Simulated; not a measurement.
# PbO2Au8, r2SCAN: a self-consistent calculation at fixed positions

Program: an electronic-structure code (development build), plane waves with its own PAW datasets. The cell is a stack of two films. It was generated, and needn't be a real material.

## Input

Lengths are in Å, energies in eV and positions fractional. Keys for the starting density, mixing and convergence are left out.

```yaml
crystal:
  lattice:
    - [3.447209, 0.001271, -0.001591]
    - [1.722504, -2.983092, 0.000367]
    - [-0.009083, -0.007661, 19.681856]
  atoms:
    - { symbol: Pb, position: [0.350969, 0.771704, 0.101299] }
    - { symbol: O, position: [0.00813, 0.430023, 0.136728] }
    - { symbol: O, position: [0.748656, 0.133471, 0.052231] }
    - { symbol: Au, position: [0.877045, 0.715396, 0.280462] }
    - { symbol: Au, position: [0.068985, 0.070269, 0.36824] }
    - { symbol: Au, position: [0.550658, 0.291974, 0.465024] }
    - { symbol: Au, position: [0.883603, 0.60697, 0.557132] }
    - { symbol: Au, position: [0.165723, 0.028998, 0.659102] }
    - { symbol: Au, position: [0.603288, 0.277562, 0.759441] }
    - { symbol: Au, position: [0.848476, 0.6061, 0.842625] }
    - { symbol: Au, position: [0.177421, 0.041057, 0.952897] }
kpoints:
  mp_grid: { grid: [6, 6, 1], shift: [0.5, 0.0, 0.5] }
magnetization:
  spin_polarized: false
scf:
  occupations: { method: fermi_dirac }
hamiltonian:
  pseudopotentials: { kind: paw }
  xc: r2scan
basis:
  ecutwfc: 500
```

## Result

- Free energy: -118358.3069 eV per cell, -10759.8461 eV per atom (its zero depends on the PAW datasets)
- Energy extrapolated to zero smearing: -118358.2597 eV per cell
- Valence electrons: 178
- k-points at the start of the run: 18
- Spin: not polarised

Electrons near each atom are the smooth valence density's integral over a sphere (radii in Å: Pb 1.40, O 0.95, Au 1.40). The spheres may overlap, only waves up to 11 Å⁻¹ are summed, and the values aren't ionic charges.

| Atom | Electrons |
|---|---|
| Pb 1 | 12.34 |
| O 2 | 5.75 |
| O 3 | 5.71 |
| Au 4 | 17.87 |
| Au 5 | 18.06 |
| Au 6 | 17.96 |
| Au 7 | 17.87 |
| Au 8 | 17.82 |
| Au 9 | 18.05 |
| Au 10 | 17.97 |
| Au 11 | 17.68 |

Long-wave Fourier components of the smooth valence density, as its integral over the cell times exp(-iG·r), in electrons:

| h k l | d, Å | Re | Im |
|---|---|---|---|
| 0 0 1 | 19.682 | -12.3 | 11.3 |
| 0 0 2 | 9.841 | 1.64 | 11.2 |
| 0 0 3 | 6.561 | 3.45 | -8.61 |
| 0 0 4 | 4.920 | -4.49 | -15.3 |
| 0 0 5 | 3.936 | -14.3 | 5.20 |
| 0 0 6 | 3.280 | -2.37 | 22.0 |
| 1 0 0 | 2.986 | 25.2 | 9.02 |
| 1 1 0 | 2.984 | 0.54 | -15.1 |
| 0 1 0 | 2.984 | 7.37 | -4.93 |
| 1 0 -1 | 2.953 | 1.41 | -0.23 |
| 1 0 1 | 2.952 | -5.02 | -17.1 |
| 1 1 -1 | 2.950 | -5.58 | -13.4 |
| 0 1 1 | 2.950 | 17.5 | 5.36 |
| 1 1 1 | 2.950 | 6.55 | -11.9 |

This state isn't known to be the ground state.
